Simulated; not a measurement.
# BiCOBr2, PBE: a self-consistent calculation at fixed positions

Program: an electronic-structure code (development build), plane waves with its own PAW datasets. The system is an isolated atom, molecule or cluster in a periodic box.

## Input

Lengths are in Å, energies in eV and positions fractional. Keys for the starting density, mixing and convergence are left out.

```yaml
crystal:
  lattice:
    - [12.882618, 0.0, 0.0]
    - [0.0, 14.971663, 0.0]
    - [0.0, 0.0, 13.159423]
  atoms:
    - { symbol: Bi, position: [0.512841023, 0.502443049, 0.534914254] }
    - { symbol: C, position: [0.580107764, 0.392846751, 0.592497807] }
    - { symbol: O, position: [0.617549499, 0.329085927, 0.625594264] }
    - { symbol: Br, position: [0.58235782, 0.670914073, 0.597325933] }
    - { symbol: Br, position: [0.382450501, 0.489270065, 0.374405736] }
kpoints:
  mp_grid: { grid: [1, 1, 1], shift: [0.0, 0.0, 0.0] }
magnetization:
  spin_polarized: false
scf:
  occupations: { method: fermi_dirac }
  lower_state_search: "off"
hamiltonian:
  pseudopotentials: { kind: paw }
  xc: pbe
total_charge: -1
basis:
  ecutwfc: 420
```

## Result

- Free energy: -18782.4623 eV per cell, -3756.4925 eV per atom (its zero depends on the PAW datasets)
- Energy extrapolated to zero smearing: -18782.4445 eV per cell
- Valence electrons: 40
- k-points at the start of the run: 1
- Spin: not polarised

Electrons near each atom are the smooth valence density's integral over a sphere (radii in Å: Bi 1.40, C 1.06, O 0.95, Br 1.40). The spheres may overlap, only waves up to 11 Å⁻¹ are summed, and the values aren't ionic charges.

| Atom | Electrons |
|---|---|
| Bi 1 | 13.00 |
| C 2 | 4.94 |
| O 3 | 5.98 |
| Br 4 | 6.04 |
| Br 5 | 6.07 |

Long-wave Fourier components of the smooth valence density, as its integral over the cell times exp(-iG·r), in electrons:

| h k l | d, Å | Re | Im |
|---|---|---|---|
| 0 1 0 | 14.972 | -30.9 | -1.69 |
| 0 0 1 | 13.159 | -32.2 | 8.58 |
| 1 0 0 | 12.883 | -33.4 | 5.82 |
| 0 1 1 | 9.884 | 26.5 | -2.83 |
| 0 1 -1 | 9.884 | 24.2 | 4.51 |
| 1 1 0 | 9.765 | 27.6 | -0.63 |
| 1 -1 0 | 9.765 | 24.9 | -2.29 |
| 1 0 1 | 9.206 | 18.2 | -12.7 |
| 1 0 -1 | 9.206 | 36.5 | 2.78 |
| 1 1 1 | 7.842 | -17.2 | 6.91 |
| 1 1 -1 | 7.842 | -28.3 | -4.10 |
| 1 -1 1 | 7.842 | -14.3 | 4.25 |
| 1 -1 -1 | 7.842 | -28.0 | -0.23 |
| 0 2 0 | 7.486 | 13.6 | 3.50 |

This state isn't known to be the ground state.
